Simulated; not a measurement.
# Ge2Cd2Ba, PBE: a self-consistent calculation at fixed positions

Program: an electronic-structure code (development build), plane waves with its own PAW datasets. The cell is strained, with displaced atoms. It was generated, and needn't be a real material.

## Input

Lengths are in Å, energies in eV and positions fractional. Keys for the starting density, mixing and convergence are left out.

```yaml
crystal:
  lattice:
    - [-0.119898, 4.521836, -0.007219]
    - [4.417844, -0.119898, -0.053889]
    - [2.214866, 2.209797, -5.659418]
  atoms:
    - { symbol: Ge, position: [0.396482, 0.388209, 0.227619] }
    - { symbol: Ge, position: [0.634901, 0.631216, 0.76984] }
    - { symbol: Cd, position: [0.723437, 0.23705, 0.507088] }
    - { symbol: Cd, position: [0.234915, 0.745484, 0.488452] }
    - { symbol: Ba, position: [0.995422, 0.009985, 0.976712] }
kpoints:
  mp_grid: { grid: [4, 5, 3], shift: [0.5, 0.5, 0.5] }
magnetization:
  spin_polarized: false
scf:
  occupations: { method: methfessel_paxton, width: 0.0368 }
  lower_state_search: "off"
hamiltonian:
  pseudopotentials: { kind: paw }
  xc: pbe
basis:
  ecutwfc: 420
```

## Result

- Free energy: -31049.5478 eV per cell, -6209.9096 eV per atom (its zero depends on the PAW datasets)
- Energy extrapolated to zero smearing: -31049.5477 eV per cell
- Valence electrons: 78
- k-points at the start of the run: 30
- Spin: not polarised

Electrons near each atom are the smooth valence density's integral over a sphere (radii in Å: Ge 1.40, Cd 1.40, Ba 1.40). The spheres may overlap, only waves up to 11 Å⁻¹ are summed, and the values aren't ionic charges.

| Atom | Electrons |
|---|---|
| Ge 1 | 13.04 |
| Ge 2 | 13.08 |
| Cd 3 | 18.93 |
| Cd 4 | 18.93 |
| Ba 5 | 7.43 |

Long-wave Fourier components of the smooth valence density, as its integral over the cell times exp(-iG·r), in electrons:

| h k l | d, Å | Re | Im |
|---|---|---|---|
| 0 0 1 | 5.628 | -24.9 | 0.57 |
| 1 0 1 | 4.198 | -12.8 | 2.46 |
| 1 0 0 | 4.186 | -12.2 | 1.64 |
| 0 1 1 | 4.142 | -11.2 | 1.46 |
| 0 1 0 | 4.075 | -10.1 | 0.70 |
| 1 -1 0 | 3.244 | -4.15 | -2.56 |
| 1 1 1 | 3.075 | -4.03 | -8.00 |
| 0 1 2 | 2.893 | 10.6 | 0.09 |
| 1 0 2 | 2.892 | 15.1 | 0.52 |
| 1 0 -1 | 2.880 | 16.5 | -1.24 |
| 1 -1 -1 | 2.829 | 31.5 | 1.30 |
| 0 1 -1 | 2.825 | 11.8 | -1.47 |
| 0 0 2 | 2.814 | 10.2 | 1.29 |
| 1 -1 1 | 2.793 | 30.5 | 2.92 |

This state isn't known to be the ground state.
